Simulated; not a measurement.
# Ni4Ge6Tb, r2SCAN: a self-consistent calculation at fixed positions

Program: an electronic-structure code (development build), plane waves with its own PAW datasets. The system is an isolated atom, molecule or cluster in a periodic box.

## Input

Lengths are in Å, energies in eV and positions fractional. Keys for the starting density, mixing and convergence are left out.

```yaml
crystal:
  lattice:
    - [13.736046, 0.0, 0.0]
    - [0.0, 14.567924, 0.0]
    - [0.0, 0.0, 16.42336]
  atoms:
    - { symbol: Ni, position: [0.487293044, 0.540395326, 0.438441537], spin: 2 }
    - { symbol: Ge, position: [0.354459618, 0.594545338, 0.482909384] }
    - { symbol: Ge, position: [0.589950969, 0.4839021, 0.530750585] }
    - { symbol: Ge, position: [0.618889684, 0.636028292, 0.429348477] }
    - { symbol: Ge, position: [0.51661512, 0.543614301, 0.307631899] }
    - { symbol: Ni, position: [0.645540382, 0.640475908, 0.296460253], spin: 2 }
    - { symbol: Ni, position: [0.562204771, 0.481276625, 0.661879413], spin: 2 }
    - { symbol: Ge, position: [0.494710373, 0.389641952, 0.406069121] }
    - { symbol: Ni, position: [0.594503856, 0.334218758, 0.496030699], spin: 2 }
    - { symbol: Tb, position: [0.510316621, 0.665781242, 0.586456695], spin: 6 }
    - { symbol: Ge, position: [0.429407378, 0.535661512, 0.703539747] }
kpoints:
  mp_grid: { grid: [1, 1, 1], shift: [0.0, 0.0, 0.0] }
magnetization:
  spin_polarized: true
scf:
  occupations: { method: gaussian, width: 0.1404 }
hamiltonian:
  pseudopotentials: { kind: paw }
  xc: r2scan
basis:
  ecutwfc: 500
```

## Result

- Free energy: -59141.5363 eV per cell, -5376.5033 eV per atom (its zero depends on the PAW datasets)
- Energy extrapolated to zero smearing: -59141.5002 eV per cell
- Valence electrons: 175
- k-points at the start of the run: 1
- Spin: collinear
- Total spin moment of the cell: about 8.3 μB

Electrons near each atom are the smooth valence density's integral over a sphere (radii in Å: Ni 1.38, Ge 1.40, Tb 1.40). The spheres may overlap, only waves up to 11 Å⁻¹ are summed, and the values aren't ionic charges. The spin moments are the program's own, from other spheres that don't overlap.

| Atom | Electrons | Spin moment, μB |
|---|---|---|
| Ni 1 | 18.47 | 0.14 |
| Ge 2 | 12.84 | 0.05 |
| Ge 3 | 13.25 | 0.03 |
| Ge 4 | 12.98 | -0.01 |
| Ge 5 | 12.94 | 0.03 |
| Ni 6 | 17.44 | -0.01 |
| Ni 7 | 17.70 | 0.39 |
| Ge 8 | 12.95 | 0.01 |
| Ni 9 | 17.50 | 0.08 |
| Tb 10 | 16.72 | 6.00 |
| Ge 11 | 12.88 | 0.14 |

Long-wave Fourier components of the smooth valence density, as its integral over the cell times exp(-iG·r), in electrons:

| h k l | d, Å | Re | Im |
|---|---|---|---|
| 0 0 1 | 16.423 | -125 | -11.7 |
| 0 1 0 | 14.568 | -136 | 31.1 |
| 1 0 0 | 13.736 | -147 | 31.2 |
| 0 1 1 | 10.898 | 104 | -9.94 |
| 0 1 -1 | 10.898 | 85.0 | -20.8 |
| 1 0 1 | 10.537 | 120 | -14.5 |
| 1 0 -1 | 10.537 | 90.5 | -25.8 |
| 1 1 0 | 9.994 | 114 | -41.3 |
| 1 -1 0 | 9.994 | 117 | 2.80 |
| 1 1 1 | 8.537 | -97.5 | 34.7 |
| 1 1 -1 | 8.537 | -74.0 | 11.5 |
| 1 -1 1 | 8.537 | -80.4 | -14.9 |
| 1 -1 -1 | 8.537 | -69.0 | 18.0 |
| 0 0 2 | 8.212 | 33.1 | 13.6 |

A later search on this cell and these settings reached a state 4.6 meV per atom lower, so the state above isn't the ground state.
